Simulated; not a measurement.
# Si6Zn8Na2, PBEsol: a self-consistent calculation at fixed positions

Program: an electronic-structure code (development build), plane waves with its own PAW datasets. The cell is a known structure type with other elements put in, at an estimated volume. It was generated, and needn't be a real material.

## Input

Lengths are in Å, energies in eV and positions fractional. Keys for the starting density, mixing and convergence are left out.

```yaml
crystal:
  lattice:
    - [4.020693, 0.0, 0.0]
    - [2.010342, 3.482025, 0.0]
    - [0.0, 0.0, 21.224328]
  atoms:
    - { symbol: Si, position: [0.66666, 0.66667, 0.75] }
    - { symbol: Si, position: [0.33333, 0.33333, 0.25] }
    - { symbol: Si, position: [0.66666, 0.66667, 0.0858] }
    - { symbol: Si, position: [0.33333, 0.33333, 0.5858] }
    - { symbol: Si, position: [0.66666, 0.66667, 0.4142] }
    - { symbol: Si, position: [0.33333, 0.33334, 0.9142] }
    - { symbol: Zn, position: [0.66666, 0.66667, 0.61404] }
    - { symbol: Zn, position: [0.33333, 0.33333, 0.11404] }
    - { symbol: Zn, position: [0.66666, 0.66667, 0.88596] }
    - { symbol: Zn, position: [0.33333, 0.33334, 0.38596] }
    - { symbol: Zn, position: [0.66666, 0.66667, 0.19542] }
    - { symbol: Zn, position: [0.33333, 0.33333, 0.69542] }
    - { symbol: Zn, position: [0.66666, 0.66667, 0.30458] }
    - { symbol: Zn, position: [0.33333, 0.33334, 0.80458] }
    - { symbol: Na, position: [0.0, 0.0, 0.0] }
    - { symbol: Na, position: [0.0, 0.0, 0.5] }
kpoints:
  mp_grid: { grid: [5, 5, 1], shift: [0.0, 0.0, 0.5] }
magnetization:
  spin_polarized: false
scf:
  occupations: { method: fermi_dirac }
  lower_state_search: "off"
hamiltonian:
  pseudopotentials: { kind: paw }
  xc: pbesol
basis:
  ecutwfc: 420
```

## Result

- Free energy: -32924.7239 eV per cell, -2057.7952 eV per atom (its zero depends on the PAW datasets)
- Energy extrapolated to zero smearing: -32924.6690 eV per cell
- Valence electrons: 138
- k-points at the start of the run: 5
- Spin: not polarised

Electrons near each atom are the smooth valence density's integral over a sphere (radii in Å: Si 1.40, Zn 1.40, Na 1.40). The spheres may overlap, only waves up to 11 Å⁻¹ are summed, and the values aren't ionic charges.

| Atom | Electrons |
|---|---|
| Si 1 | 3.22 |
| Si 2 | 3.22 |
| Si 3 | 3.37 |
| Si 4 | 3.37 |
| Si 5 | 3.37 |
| Si 6 | 3.37 |
| Zn 7 | 11.40 |
| Zn 8 | 11.40 |
| Zn 9 | 11.40 |
| Zn 10 | 11.40 |
| Zn 11 | 11.47 |
| Zn 12 | 11.47 |
| Zn 13 | 11.47 |
| Zn 14 | 11.47 |
| Na 15 | 8.34 |
| Na 16 | 8.34 |

Long-wave Fourier components of the smooth valence density, as its integral over the cell times exp(-iG·r), in electrons:

| h k l | d, Å | Re | Im |
|---|---|---|---|
| 0 0 2 | 10.612 | -12.5 | 0.00 |
| 0 0 4 | 5.306 | -17.0 | 0.00 |
| 0 0 6 | 3.537 | 7.00 | 0.00 |
| 0 1 0 | 3.482 | -26.8 | 0.00 |
| 1 1 0 | 3.482 | -26.8 | 0.00 |
| 1 0 0 | 3.482 | -26.8 | 0.00 |
| 0 1 1 | 3.436 | 9.11 | 0.00 |
| 0 1 -1 | 3.436 | -9.11 | 0.00 |
| 1 1 1 | 3.436 | -9.11 | 0.00 |
| 1 1 -1 | 3.436 | 9.11 | 0.00 |
| 1 0 1 | 3.436 | 9.11 | 0.00 |
| 1 0 -1 | 3.436 | -9.11 | 0.00 |
| 0 1 2 | 3.308 | 25.1 | 0.00 |
| 0 1 -2 | 3.308 | 25.1 | 0.00 |

This state isn't known to be the ground state.
